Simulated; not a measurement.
# TeCu2SO12, PBE: a self-consistent calculation at fixed positions

Program: an electronic-structure code (development build), plane waves with its own PAW datasets. The cell is a slab in vacuum. It was generated, and needn't be a real material.

## Input

Lengths are in Å, energies in eV and positions fractional. Keys for the starting density, mixing and convergence are left out.

```yaml
crystal:
  lattice:
    - [5.370109, 0.0, 0.0]
    - [0.297772, 9.657841, 0.0]
    - [0.0, 0.0, 14.851287]
  atoms:
    - { symbol: Te, position: [0.080322, 0.983288, 0.042038] }
    - { symbol: Cu, position: [0.546606, 0.996677, 0.150636] }
    - { symbol: Cu, position: [0.057698, 0.993507, 0.247767] }
    - { symbol: S, position: [0.066328, 0.491309, 0.043861] }
    - { symbol: O, position: [0.903859, 0.120573, 0.150991] }
    - { symbol: O, position: [0.398812, 0.091947, 0.042891] }
    - { symbol: O, position: [0.405045, 0.095572, 0.265437] }
    - { symbol: O, position: [0.752453, 0.904949, 0.057933] }
    - { symbol: O, position: [0.734913, 0.879809, 0.264644] }
    - { symbol: O, position: [0.233439, 0.899486, 0.148014] }
    - { symbol: O, position: [0.912958, 0.381079, 0.146147] }
    - { symbol: O, position: [0.375429, 0.388402, 0.039612] }
    - { symbol: O, position: [0.442087, 0.400722, 0.261139] }
    - { symbol: O, position: [0.750963, 0.604638, 0.039937] }
    - { symbol: O, position: [0.747567, 0.616411, 0.261737] }
    - { symbol: O, position: [0.211616, 0.617841, 0.136784] }
kpoints:
  mp_grid: { grid: [4, 2, 1], shift: [0.0, 0.0, 0.0] }
magnetization:
  spin_polarized: false
scf:
  occupations: { method: fermi_dirac }
  lower_state_search: "off"
hamiltonian:
  pseudopotentials: { kind: paw }
  xc: pbe
basis:
  ecutwfc: 420
```

## Result

- Free energy: -27895.2037 eV per cell, -1743.4502 eV per atom (its zero depends on the PAW datasets)
- Energy extrapolated to zero smearing: -27894.6591 eV per cell
- Valence electrons: 132
- k-points at the start of the run: 6
- Spin: not polarised

Electrons near each atom are the smooth valence density's integral over a sphere (radii in Å: Te 1.40, Cu 1.40, S 1.32, O 0.95). The spheres may overlap, only waves up to 11 Å⁻¹ are summed, and the values aren't ionic charges.

| Atom | Electrons |
|---|---|
| Te 1 | 14.34 |
| Cu 2 | 18.77 |
| Cu 3 | 18.40 |
| S 4 | 5.08 |
| O 5 | 5.37 |
| O 6 | 5.48 |
| O 7 | 5.28 |
| O 8 | 5.55 |
| O 9 | 5.24 |
| O 10 | 5.65 |
| O 11 | 5.15 |
| O 12 | 5.26 |
| O 13 | 5.01 |
| O 14 | 5.22 |
| O 15 | 5.00 |
| O 16 | 5.18 |

Long-wave Fourier components of the smooth valence density, as its integral over the cell times exp(-iG·r), in electrons:

| h k l | d, Å | Re | Im |
|---|---|---|---|
| 0 0 1 | 14.851 | 66.8 | -88.6 |
| 0 1 0 | 9.658 | 46.8 | 2.86 |
| 0 1 1 | 8.096 | 21.9 | -35.2 |
| 0 1 -1 | 8.096 | 17.7 | 37.2 |
| 0 0 2 | 7.426 | -16.2 | -57.8 |
| 0 1 2 | 5.887 | -15.4 | -23.1 |
| 0 1 -2 | 5.887 | -17.0 | 21.8 |
| 1 0 0 | 5.368 | 7.04 | -4.04 |
| 1 0 1 | 5.048 | 3.99 | -7.83 |
| 1 0 -1 | 5.048 | 4.80 | -1.59 |
| 0 0 3 | 4.950 | -5.64 | -3.78 |
| 0 2 0 | 4.829 | 62.8 | 5.08 |
| 1 1 0 | 4.754 | -3.93 | -0.03 |
| 1 -1 0 | 4.631 | 14.5 | -12.3 |

This state isn't known to be the ground state.
